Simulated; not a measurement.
# Se4Ir2Ag2, a composed functional: a self-consistent calculation at fixed positions

Program: an electronic-structure code (development build), plane waves with its own PAW datasets. The cell is a known structure type with other elements put in, at an estimated volume. It was generated, and needn't be a real material.

## Input

Lengths are in Å, energies in eV and positions fractional. Keys for the starting density, mixing and convergence are left out.

```yaml
crystal:
  lattice:
    - [0.0, 7.55017713, 0.0]
    - [7.55017713, 0.0, 0.0]
    - [3.77508807, 3.77508807, -5.86764663]
  atoms:
    - { symbol: Se, position: [0.77, 0.77, 0.46] }
    - { symbol: Se, position: [0.52, 0.02, 0.96] }
    - { symbol: Ir, position: [0.0, 0.0, 0.0] }
    - { symbol: Ir, position: [0.75, 0.25, 0.5] }
    - { symbol: Ag, position: [0.54, 0.54, 0.92] }
    - { symbol: Ag, position: [0.29, 0.79, 0.42] }
    - { symbol: Se, position: [0.23, 0.23, 0.54] }
    - { symbol: Se, position: [0.98, 0.48, 0.04] }
kpoints:
  mp_grid: { grid: [3, 3, 3], shift: [0.0, 0.0, 0.5] }
magnetization:
  spin_polarized: false
scf:
  occupations: { method: fermi_dirac }
  lower_state_search: "off"
hamiltonian:
  pseudopotentials: { kind: paw }
  xc: { exchange: { rpbe: 0.87, rpw86: 0.13 }, correlation: pbe }
basis:
  ecutwfc: 420
```

## Result

- Free energy: -61025.3194 eV per cell, -7628.1649 eV per atom (its zero depends on the PAW datasets)
- Energy extrapolated to zero smearing: -61025.0988 eV per cell
- Valence electrons: 136
- k-points at the start of the run: 6
- Spin: not polarised

Electrons near each atom are the smooth valence density's integral over a sphere (radii in Å: Se 1.40, Ir 1.40, Ag 1.40). The spheres may overlap, only waves up to 11 Å⁻¹ are summed, and the values aren't ionic charges.

| Atom | Electrons |
|---|---|
| Se 1 | 14.70 |
| Se 2 | 14.70 |
| Ir 3 | 15.30 |
| Ir 4 | 15.30 |
| Ag 5 | 17.72 |
| Ag 6 | 17.72 |
| Se 7 | 14.63 |
| Se 8 | 14.63 |

Long-wave Fourier components of the smooth valence density, as its integral over the cell times exp(-iG·r), in electrons:

| h k l | d, Å | Re | Im |
|---|---|---|---|
| 0 1 1 | 6.350 | 6.27 | -2.23 |
| 1 0 1 | 6.350 | -2.23 | -6.27 |
| 0 1 0 | 6.350 | 6.27 | 2.23 |
| 1 0 0 | 6.350 | -2.23 | 6.27 |
| 1 1 2 | 3.949 | 1.64 | 14.3 |
| 1 1 0 | 3.949 | 1.64 | -14.3 |
| 1 -1 1 | 3.949 | 1.64 | 14.3 |
| 1 -1 -1 | 3.949 | 1.64 | -14.3 |
| 0 2 1 | 3.775 | 102 | 0.00 |
| 2 0 1 | 3.775 | 102 | 0.00 |
| 0 1 2 | 3.473 | -17.1 | -1.92 |
| 1 0 2 | 3.473 | 1.92 | -17.1 |
| 0 1 -1 | 3.473 | -17.1 | 1.92 |
| 1 0 -1 | 3.473 | 1.92 | 17.1 |

This state isn't known to be the ground state.
